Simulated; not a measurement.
# Lu2I2O2, PBE: a self-consistent calculation at fixed positions

Program: an electronic-structure code (development build), plane waves with its own PAW datasets. The cell is a crystal's, with a point defect. It was generated, and needn't be a real material.

## Input

Lengths are in Å, energies in eV and positions fractional. Keys for the starting density, mixing and convergence are left out.

```yaml
crystal:
  lattice:
    - [3.822636, 0.015833, -0.020448]
    - [0.015833, 3.909455, -0.040234]
    - [-0.048696, -0.095816, 9.367324]
  atoms:
    - { symbol: Lu, position: [0.745932, 0.756092, 0.387578] }
    - { symbol: I, position: [0.248127, 0.259292, 0.618307] }
    - { symbol: I, position: [0.248935, 0.237207, 0.176297] }
    - { symbol: Lu, position: [0.762858, 0.759208, 0.815576] }
    - { symbol: O, position: [0.742371, 0.249016, 0.501512] }
    - { symbol: O, position: [0.250973, 0.751331, 0.50383] }
kpoints:
  mp_grid: { grid: [5, 5, 2], shift: [0.5, 0.5, 0.0] }
magnetization:
  spin_polarized: false
scf:
  occupations: { method: fermi_dirac }
  lower_state_search: "off"
hamiltonian:
  pseudopotentials: { kind: paw }
  xc: pbe
basis:
  ecutwfc: 420
```

## Result

- Free energy: -45625.4526 eV per cell, -7604.2421 eV per atom (its zero depends on the PAW datasets)
- Energy extrapolated to zero smearing: -45625.4137 eV per cell
- Valence electrons: 96
- k-points at the start of the run: 26
- Spin: not polarised

Electrons near each atom are the smooth valence density's integral over a sphere (radii in Å: Lu 1.40, I 1.40, O 0.95). The spheres may overlap, only waves up to 11 Å⁻¹ are summed, and the values aren't ionic charges.

| Atom | Electrons |
|---|---|
| Lu 1 | 23.03 |
| I 2 | 15.17 |
| I 3 | 15.11 |
| Lu 4 | 22.66 |
| O 5 | 5.74 |
| O 6 | 5.74 |

Long-wave Fourier components of the smooth valence density, as the integral over the cell of the density times exp(-iG·r), in electrons:

| h k l | d, Å | Re | Im |
|---|---|---|---|
| 0 0 1 | 9.366 | -24.9 | 3.06 |
| 0 0 2 | 4.683 | -7.29 | 11.5 |
| 0 1 0 | 3.909 | 2.21 | 14.4 |
| 1 0 0 | 3.822 | 1.00 | 14.3 |
| 0 1 -1 | 3.634 | 8.31 | -2.87 |
| 0 1 1 | 3.581 | -6.81 | -4.43 |
| 1 0 -1 | 3.552 | 8.49 | -5.36 |
| 1 0 1 | 3.526 | -6.15 | -1.94 |
| 0 0 3 | 3.122 | -20.6 | -10.8 |
| 0 1 -2 | 3.031 | 46.7 | -4.91 |
| 1 0 -2 | 2.976 | 46.1 | -3.96 |
| 0 1 2 | 2.971 | -48.1 | -2.29 |
| 1 0 2 | 2.946 | -48.4 | -3.16 |
| 1 1 0 | 2.744 | -42.3 | 2.23 |

This state isn't known to be the ground state.
